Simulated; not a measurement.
# RbNMn3, r2SCAN with spin-orbit coupling: a self-consistent calculation at fixed positions

Program: an electronic-structure code (development build), plane waves with its own PAW datasets. The cell is a known structure type with other elements put in, then strained and with its atoms displaced. It was generated, and needn't be a real material.

## Input

Lengths are in Å, energies in eV and positions fractional. Keys for the starting density, mixing and convergence are left out.

```yaml
crystal:
  lattice:
    - [4.50445, -0.008438, -0.011671]
    - [-0.008438, 4.502613, -0.000156]
    - [-0.011671, -0.000156, 4.507003]
  atoms:
    - { symbol: Rb, position: [0.011942, 0.031914, 0.031355] }
    - { symbol: "N", position: [0.526048, 0.511414, 0.510398] }
    - { symbol: Mn, position: [0.98647, 0.525584, 0.459556], spin: 4.5, spin_axis: [-0.00259, -3.0e-05, 1.0] }
    - { symbol: Mn, position: [0.512999, 0.970793, 0.522415], spin: -4.5, spin_axis: [-0.00259, -3.0e-05, 1.0] }
    - { symbol: Mn, position: [0.528374, 0.495313, 0.007527], spin: 4.5, spin_axis: [-0.00259, -3.0e-05, 1.0] }
kpoints:
  mp_grid: { grid: [4, 4, 4], shift: [0.5, 0.0, 0.0] }
magnetization:
  noncollinear: true
  spin_orbit: true
scf:
  occupations: { method: fermi_dirac }
hamiltonian:
  pseudopotentials: { kind: paw_fr }
  xc: r2scan
basis:
  ecutwfc: 500
```

## Result

- Free energy: -15364.0196 eV per cell, -3072.8039 eV per atom (its zero depends on the PAW datasets)
- Energy extrapolated to zero smearing: -15363.9699 eV per cell
- Valence electrons: 59
- k-points at the start of the run: 64
- Spin: spinor wavefunctions
- Total spin moment of the cell: about (0.0, 0.0, 4.1) μB

Electrons near each atom are the smooth valence density's integral over a sphere (radii in Å: Rb 1.40, N 1.02, Mn 1.40). The spheres may overlap, only waves up to 11 Å⁻¹ are summed, and the values aren't ionic charges. The spin moments are the program's own, under a smooth weight round each atom that overlaps its neighbours', so an atom can show some of a neighbour's spin and they needn't add up to the total.

| Atom | Electrons | Spin moment (x, y, z), μB |
|---|---|---|
| Rb 1 | 7.65 | 0.00, 0.00, -0.01 |
| N 2 | 4.76 | 0.00, 0.00, 0.07 |
| Mn 3 | 14.08 | -0.01, 0.00, 3.73 |
| Mn 4 | 14.09 | 0.01, 0.00, -3.69 |
| Mn 5 | 14.02 | -0.01, 0.00, 3.77 |

Long-wave Fourier components of the smooth valence density, as its integral over the cell times exp(-iG·r), in electrons:

| h k l | d, Å | Re | Im |
|---|---|---|---|
| 0 0 1 | 4.507 | -10.2 | -2.88 |
| 1 0 0 | 4.504 | -10.3 | 4.56 |
| 0 1 0 | 4.503 | -10.7 | 3.06 |
| 1 0 -1 | 3.194 | -2.56 | 4.04 |
| 1 -1 0 | 3.190 | -2.30 | -1.82 |
| 0 1 -1 | 3.186 | -3.04 | -8.63 |
| 0 1 1 | 3.185 | -3.13 | -1.47 |
| 1 1 0 | 3.179 | -3.03 | -3.94 |
| 1 0 1 | 3.178 | -2.31 | -5.54 |
| 1 -1 -1 | 2.608 | 28.3 | -1.64 |
| 1 1 -1 | 2.602 | 27.8 | -1.55 |
| 1 -1 1 | 2.600 | 26.3 | -1.33 |
| 1 1 1 | 2.593 | 27.9 | -1.15 |
| 0 0 2 | 2.253 | 28.8 | -0.38 |

This state isn't known to be the ground state.
